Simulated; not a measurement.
# Na3O4Hg2, a composed functional: a self-consistent calculation at fixed positions

Program: an electronic-structure code (development build), plane waves with its own PAW datasets. The cell is a crystal's, with a point defect. It was generated, and needn't be a real material.

## Input

Lengths are in Å, energies in eV and positions fractional. Keys for the starting density, mixing and convergence are left out.

```yaml
crystal:
  lattice:
    - [-0.053514, 6.819506, 0.015293]
    - [3.367015, -0.026757, -0.016665]
    - [1.729357, -1.733153, -6.704001]
  atoms:
    - { symbol: Na, position: [0.852687, 0.298367, 0.38858] }
    - { symbol: Na, position: [0.338233, 0.328304, 0.359963] }
    - { symbol: Na, position: [0.153272, 0.641953, 0.660673] }
    - { symbol: O, position: [0.912253, 0.132977, 0.693122] }
    - { symbol: O, position: [0.4137, 0.167249, 0.689792] }
    - { symbol: O, position: [0.570238, 0.816453, 0.297356] }
    - { symbol: O, position: [0.061026, 0.881473, 0.323499] }
    - { symbol: Hg, position: [0.998012, 0.030154, 0.002975] }
    - { symbol: Hg, position: [0.488314, 0.021565, 0.990599] }
kpoints:
  mp_grid: { grid: [3, 6, 3], shift: [0.5, 0.5, 0.5] }
magnetization:
  spin_polarized: false
scf:
  occupations: { method: fermi_dirac }
  lower_state_search: "off"
hamiltonian:
  pseudopotentials: { kind: paw }
  xc: { exchange: r2scan, correlation: pbe }
basis:
  ecutwfc: 500
```

## Result

- Free energy: -34388.5529 eV per cell, -3820.9503 eV per atom (its zero depends on the PAW datasets)
- Energy extrapolated to zero smearing: -34388.4558 eV per cell
- Valence electrons: 91
- k-points at the start of the run: 27
- Spin: not polarised

Electrons near each atom are the smooth valence density's integral over a sphere (radii in Å: Na 1.40, O 0.95, Hg 1.40). The spheres may overlap, only waves up to 11 Å⁻¹ are summed, and the values aren't ionic charges.

| Atom | Electrons |
|---|---|
| Na 1 | 8.55 |
| Na 2 | 8.40 |
| Na 3 | 8.44 |
| O 4 | 5.53 |
| O 5 | 5.54 |
| O 6 | 5.53 |
| O 7 | 5.57 |
| Hg 8 | 18.58 |
| Hg 9 | 18.71 |

Long-wave Fourier components of the smooth valence density, as its integral over the cell times exp(-iG·r), in electrons:

| h k l | d, Å | Re | Im |
|---|---|---|---|
| 0 0 1 | 6.692 | 11.1 | -3.86 |
| 1 0 0 | 6.601 | 5.45 | -7.85 |
| 1 0 -1 | 5.429 | -8.83 | -0.71 |
| 1 0 1 | 4.202 | 0.66 | 4.73 |
| 0 0 2 | 3.346 | 9.51 | 8.58 |
| 1 0 -2 | 3.341 | 4.98 | 6.75 |
| 2 0 -1 | 3.307 | 27.3 | -3.93 |
| 2 0 0 | 3.300 | 30.1 | 10.1 |
| 0 1 1 | 3.272 | 28.8 | 2.65 |
| 0 1 0 | 3.257 | 27.5 | -11.6 |
| 1 -1 -1 | 3.022 | 1.35 | 7.42 |
| 1 1 0 | 2.979 | 3.44 | 4.83 |
| 1 -1 0 | 2.866 | -3.22 | 2.47 |
| 1 1 1 | 2.849 | -9.40 | -3.93 |

This state isn't known to be the ground state.
